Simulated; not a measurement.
# N4H8MnCl2, PBE +U: a self-consistent calculation at fixed positions

Program: an electronic-structure code (development build), plane waves with its own PAW datasets. The cell is disordered. It was generated, and needn't be a real material.

## Input

Lengths are in Å, energies in eV and positions fractional. Keys for the starting density, mixing and convergence are left out.

```yaml
crystal:
  lattice:
    - [6.601949, 0.349717, 0.368282]
    - [1.027745, 4.815092, -0.137084]
    - [-0.625145, 0.311615, 5.289343]
  atoms:
    - { symbol: "N", position: [0.786018, 0.239445, 0.727237] }
    - { symbol: "N", position: [0.161496, 0.391304, 0.148402] }
    - { symbol: "N", position: [0.614773, 0.069744, 0.024952] }
    - { symbol: "N", position: [0.381526, 0.759909, 0.84538] }
    - { symbol: H, position: [0.409026, 0.101846, 0.274028] }
    - { symbol: H, position: [0.909458, 0.402534, 0.323328] }
    - { symbol: H, position: [0.139979, 0.224301, 0.821428] }
    - { symbol: H, position: [0.799377, 0.450038, 0.037256] }
    - { symbol: Mn, position: [0.515762, 0.570996, 0.353016], spin: 4.5 }
    - { symbol: Cl, position: [0.020382, 0.917928, 0.057445] }
    - { symbol: Cl, position: [0.076728, 0.632818, 0.590267] }
    - { symbol: H, position: [0.217495, 0.002139, 0.380036] }
    - { symbol: H, position: [0.333922, 0.124887, 0.61561] }
    - { symbol: H, position: [0.740082, 0.877336, 0.606117] }
    - { symbol: H, position: [0.042056, 0.142003, 0.557623] }
kpoints:
  mp_grid: { grid: [3, 4, 4], shift: [0.5, 0.5, 0.0] }
magnetization:
  spin_polarized: true
scf:
  occupations: { method: fermi_dirac }
  lower_state_search: "off"
hamiltonian:
  pseudopotentials: { kind: paw }
  xc: pbe
  hubbard:
    projectors: all-electron-ortho-atomic
    sites: [{ species: Mn, l: d, u_eff: 1.03 }]
basis:
  ecutwfc: 420
```

## Result

- Free energy: -7690.2420 eV per cell, -512.6828 eV per atom (its zero depends on the PAW datasets)
- Energy extrapolated to zero smearing: -7690.1547 eV per cell
- Valence electrons: 57
- k-points at the start of the run: 24
- Spin: collinear
- Total spin moment of the cell: about 2.8 μB

Electrons near each atom are the smooth valence density's integral over a sphere (radii in Å: N 1.02, H 0.66, Mn 1.40, Cl 1.28). The spheres may overlap, only waves up to 11 Å⁻¹ are summed, and the values aren't ionic charges. The spin moments are the program's own, from other spheres that don't overlap.

| Atom | Electrons | Spin moment, μB |
|---|---|---|
| N 1 | 4.18 | -0.28 |
| N 2 | 4.18 | -0.97 |
| N 3 | 4.12 | 1.25 |
| N 4 | 4.14 | -1.46 |
| H 5 | 0.46 | -0.03 |
| H 6 | 0.44 | 0.03 |
| H 7 | 0.40 | 0.05 |
| H 8 | 0.43 | -0.06 |
| Mn 9 | 13.41 | 4.41 |
| Cl 10 | 5.99 | -0.12 |
| Cl 11 | 6.04 | -0.11 |
| H 12 | 0.46 | -0.03 |
| H 13 | 0.43 | 0.07 |
| H 14 | 0.41 | -0.01 |
| H 15 | 0.45 | 0.02 |

Eigenvalues of the Hubbard occupation matrices (spin up; spin down):

- Mn 9 3d: 0.99 0.99 0.99 0.99 1.00; 0.02 0.05 0.05 0.06 0.09

Long-wave Fourier components of the smooth valence density, as its integral over the cell times exp(-iG·r), in electrons:

| h k l | d, Å | Re | Im |
|---|---|---|---|
| 1 0 0 | 6.385 | -4.05 | -2.49 |
| 0 0 1 | 5.325 | -0.45 | -5.68 |
| 0 1 0 | 4.758 | -7.36 | 4.89 |
| 1 1 0 | 4.399 | 12.5 | -1.34 |
| 1 0 -1 | 4.220 | 6.10 | -7.56 |
| 1 0 1 | 3.970 | 2.39 | 7.38 |
| 0 1 1 | 3.585 | 12.9 | 4.17 |
| 0 1 -1 | 3.511 | 10.0 | -11.5 |
| 1 1 -1 | 3.431 | -1.04 | 5.42 |
| 1 -1 0 | 3.415 | 1.24 | 6.67 |
| 1 1 1 | 3.353 | -5.80 | 2.89 |
| 2 0 0 | 3.192 | 11.2 | -6.85 |
| 2 1 0 | 3.040 | -7.78 | 13.1 |
| 1 -1 -1 | 2.940 | -6.21 | 14.1 |

This state isn't known to be the ground state.
